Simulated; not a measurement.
# F2Cl2Ti2, r2SCAN +U with spin-orbit coupling: a self-consistent calculation at fixed positions

Program: an electronic-structure code (development build), plane waves with its own PAW datasets. The cell is a known structure type with other elements put in, then strained and with its atoms displaced. It was generated, and needn't be a real material.

## Input

Lengths are in Å, energies in eV and positions fractional. Keys for the starting density, mixing and convergence are left out.

```yaml
crystal:
  lattice:
    - [3.927972, 0.05751, 0.051082]
    - [0.051054, 3.526365, -0.029016]
    - [0.108546, -0.069454, 8.640584]
  atoms:
    - { symbol: F, position: [0.739672, 0.74623, 0.924821] }
    - { symbol: F, position: [0.289094, 0.24236, 0.076688] }
    - { symbol: Cl, position: [0.257309, 0.282927, 0.672182] }
    - { symbol: Cl, position: [0.722219, 0.76223, 0.32301] }
    - { symbol: Ti, position: [0.248127, 0.78701, 0.875891], spin: 1, spin_axis: [0.01256, -0.00804, 0.99989] }
    - { symbol: Ti, position: [0.741061, 0.277117, 0.137059], spin: -1, spin_axis: [0.01256, -0.00804, 0.99989] }
kpoints:
  mp_grid: { grid: [5, 5, 2], shift: [0.5, 0.5, 0.5] }
magnetization:
  noncollinear: true
  spin_orbit: true
scf:
  occupations: { method: fermi_dirac, width: 0.0382 }
hamiltonian:
  pseudopotentials: { kind: paw_fr }
  xc: r2scan
  hubbard:
    projectors: all-electron-ortho-atomic
    sites: [{ species: Ti, l: d, u_eff: 5.74 }]
basis:
  ecutwfc: 500
```

## Result

- Free energy: -8797.0151 eV per cell, -1466.1692 eV per atom (its zero depends on the PAW datasets)
- Energy extrapolated to zero smearing: -8797.0151 eV per cell
- Valence electrons: 52
- k-points at the start of the run: 50
- Spin: spinor wavefunctions
- Total spin moment of the cell: about (0.0, 0.0, 0.0) μB

Electrons near each atom are the smooth valence density's integral over a sphere (radii in Å: F 0.96, Cl 1.28, Ti 1.40). The spheres may overlap, only waves up to 11 Å⁻¹ are summed, and the values aren't ionic charges. The spin moments are the program's own, under a smooth weight round each atom that overlaps its neighbours', so an atom can show some of a neighbour's spin and they needn't add up to the total.

| Atom | Electrons | Spin moment (x, y, z), μB |
|---|---|---|
| F 1 | 6.82 | 0.00, 0.00, 0.13 |
| F 2 | 6.84 | 0.00, 0.00, -0.13 |
| Cl 3 | 6.28 | 0.00, 0.00, 0.03 |
| Cl 4 | 6.34 | 0.00, 0.00, -0.05 |
| Ti 5 | 10.91 | 0.02, -0.01, 1.54 |
| Ti 6 | 11.11 | -0.02, 0.01, -1.53 |

Eigenvalues of the Hubbard occupation matrices (spin and orbital together):

- Ti 5 3d: 0.03 0.03 0.04 0.04 0.08 0.09 0.09 0.10 0.99 0.99
- Ti 6 3d: 0.03 0.03 0.05 0.05 0.09 0.10 0.10 0.11 0.99 0.99

Long-wave Fourier components of the smooth valence density, as its integral over the cell times exp(-iG·r), in electrons:

| h k l | d, Å | Re | Im |
|---|---|---|---|
| 0 0 1 | 8.637 | 21.0 | -0.73 |
| 0 0 2 | 4.319 | -0.13 | -0.18 |
| 1 0 0 | 3.926 | -3.32 | 0.12 |
| 1 0 1 | 3.609 | 13.1 | 1.27 |
| 1 0 -1 | 3.539 | -15.7 | -1.58 |
| 0 1 0 | 3.525 | 0.07 | -0.02 |
| 0 1 -1 | 3.283 | 9.99 | -0.56 |
| 0 1 1 | 3.244 | -8.41 | 1.51 |
| 1 0 2 | 2.943 | -0.16 | -0.19 |
| 0 0 3 | 2.879 | -3.07 | 1.66 |
| 1 0 -2 | 2.868 | -0.78 | -2.09 |
| 0 1 -2 | 2.754 | 27.2 | -2.13 |
| 0 1 2 | 2.708 | -25.8 | 4.03 |
| 1 1 0 | 2.662 | -2.68 | -1.24 |

This state isn't known to be the ground state.
